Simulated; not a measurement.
# FeS, PBEsol +U: a self-consistent calculation at fixed positions

Program: an electronic-structure code (development build), plane waves with its own PAW datasets. The cell is a known structure type with other elements put in, at an estimated volume. It was generated, and needn't be a real material.

## Input

Lengths are in Å, energies in eV and positions fractional. Keys for the starting density, mixing and convergence are left out.

```yaml
crystal:
  lattice:
    - [0.0, 2.56857826, 2.56857826]
    - [2.56857826, 0.0, 2.56857826]
    - [2.56857826, 2.56857826, 0.0]
  atoms:
    - { symbol: Fe, position: [0.0, 0.0, 0.0], spin: 4.0 }
    - { symbol: S, position: [0.5, 0.5, 0.5] }
kpoints:
  mp_grid: { grid: [6, 6, 6], shift: [0.0, 0.0, 0.0] }
magnetization:
  spin_polarized: true
scf:
  occupations: { method: gaussian, width: 0.0243 }
hamiltonian:
  pseudopotentials: { kind: paw }
  xc: pbesol
  hubbard:
    projectors: all-electron-ortho-atomic
    sites: [{ species: Fe, l: d, u_eff: 3.95 }]
basis:
  ecutwfc: 420
```

## Result

- Free energy: -5332.4796 eV per cell, -2666.2398 eV per atom (its zero depends on the PAW datasets)
- Energy extrapolated to zero smearing: -5332.4796 eV per cell
- Valence electrons: 22
- k-points at the start of the run: 112 (the crystal's symmetry wasn't imposed)
- Spin: collinear
- Total spin moment of the cell: about 4.0 μB

Electrons near each atom are the smooth valence density's integral over a sphere (radii in Å: Fe 1.40, S 1.32). The spheres may overlap, only waves up to 11 Å⁻¹ are summed, and the values aren't ionic charges. The spin moments are the program's own, from other spheres that don't overlap.

| Atom | Electrons | Spin moment, μB |
|---|---|---|
| Fe 1 | 15.03 | 3.60 |
| S 2 | 5.44 | 0.17 |

Eigenvalues of the Hubbard occupation matrices (spin up; spin down):

- Fe 1 3d: 0.99 0.99 1.00 1.00 1.00; 0.03 0.03 0.12 0.15 0.98

Long-wave Fourier components of the smooth valence density, as the integral over the cell of the density times exp(-iG·r), in electrons:

| h k l | d, Å | Re | Im |
|---|---|---|---|
| 1 1 1 | 2.966 | 8.65 | 0.00 |
| 0 0 1 | 2.966 | 8.57 | 0.00 |
| 0 1 0 | 2.966 | 8.57 | 0.00 |
| 1 0 0 | 2.966 | 8.65 | 0.00 |
| 0 1 1 | 2.569 | 12.1 | 0.00 |
| 1 0 1 | 2.569 | 12.2 | 0.00 |
| 1 1 0 | 2.569 | 12.2 | 0.00 |
| 1 2 1 | 1.816 | 8.09 | 0.00 |
| 2 1 1 | 1.816 | 8.30 | 0.00 |
| 0 1 -1 | 1.816 | 7.93 | 0.00 |
| 1 0 -1 | 1.816 | 8.09 | 0.00 |
| 1 1 2 | 1.816 | 8.09 | 0.00 |
| 1 -1 0 | 1.816 | 8.09 | 0.00 |
| 0 1 2 | 1.549 | 6.21 | 0.00 |

This state isn't known to be the ground state.
